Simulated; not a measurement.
# Pb6Sr4, PBE: a self-consistent calculation at fixed positions

Program: an electronic-structure code (development build), plane waves with its own PAW datasets. The cell matches entry 1518043 of the Crystallography Open Database, at 0.975 times its volume per atom.

## Input

Lengths are in Å, energies in eV and positions fractional. Keys for the starting density, mixing and convergence are left out.

```yaml
crystal:
  lattice:
    - [8.29656, 0.0, 0.0]
    - [0.0, 8.29656, 0.0]
    - [0.0, 0.0, 4.841891]
  atoms:
    - { symbol: Pb, position: [0.3714, 0.8714, 0.5] }
    - { symbol: Pb, position: [0.1286, 0.3714, 0.5] }
    - { symbol: Pb, position: [0.6286, 0.1286, 0.5] }
    - { symbol: Pb, position: [0.8714, 0.6286, 0.5] }
    - { symbol: Pb, position: [0.0, 0.0, 0.5] }
    - { symbol: Pb, position: [0.5, 0.5, 0.5] }
    - { symbol: Sr, position: [0.1734, 0.6734, 0.0] }
    - { symbol: Sr, position: [0.3266, 0.1734, 0.0] }
    - { symbol: Sr, position: [0.8266, 0.3266, 0.0] }
    - { symbol: Sr, position: [0.6734, 0.8266, 0.0] }
kpoints:
  mp_grid: { grid: [2, 2, 4], shift: [0.5, 0.5, 0.0] }
magnetization:
  spin_polarized: false
scf:
  occupations: { method: fermi_dirac }
  lower_state_search: "off"
hamiltonian:
  pseudopotentials: { kind: paw }
  xc: pbe
basis:
  ecutwfc: 420
```

## Result

- Free energy: -85619.8625 eV per cell, -8561.9863 eV per atom (its zero depends on the PAW datasets)
- Energy extrapolated to zero smearing: -85619.7582 eV per cell
- Valence electrons: 124
- k-points at the start of the run: 3
- Spin: not polarised

Electrons near each atom are the smooth valence density's integral over a sphere (radii in Å: Pb 1.40, Sr 1.40). The spheres may overlap, only waves up to 11 Å⁻¹ are summed, and the values aren't ionic charges.

| Atom | Electrons |
|---|---|
| Pb 1 | 12.15 |
| Pb 2 | 12.15 |
| Pb 3 | 12.15 |
| Pb 4 | 12.15 |
| Pb 5 | 12.00 |
| Pb 6 | 12.00 |
| Sr 7 | 8.03 |
| Sr 8 | 8.03 |
| Sr 9 | 8.03 |
| Sr 10 | 8.03 |

Long-wave Fourier components of the smooth valence density, as its integral over the cell times exp(-iG·r), in electrons:

| h k l | d, Å | Re | Im |
|---|---|---|---|
| 1 1 0 | 5.867 | -5.66 | 0.00 |
| 1 -1 0 | 5.867 | -5.66 | 0.00 |
| 0 0 1 | 4.842 | -36.3 | 0.00 |
| 0 2 0 | 4.148 | 3.56 | 0.00 |
| 2 0 0 | 4.148 | 3.56 | 0.00 |
| 1 1 1 | 3.734 | -5.75 | 0.00 |
| 1 1 -1 | 3.734 | -5.75 | 0.00 |
| 1 -1 1 | 3.734 | -5.75 | 0.00 |
| 1 -1 -1 | 3.734 | -5.75 | 0.00 |
| 1 2 0 | 3.710 | 9.89 | 0.00 |
| 1 -2 0 | 3.710 | -9.89 | 0.00 |
| 2 1 0 | 3.710 | -9.89 | 0.00 |
| 2 -1 0 | 3.710 | 9.89 | 0.00 |
| 0 2 1 | 3.150 | -25.3 | 0.00 |

This state isn't known to be the ground state.
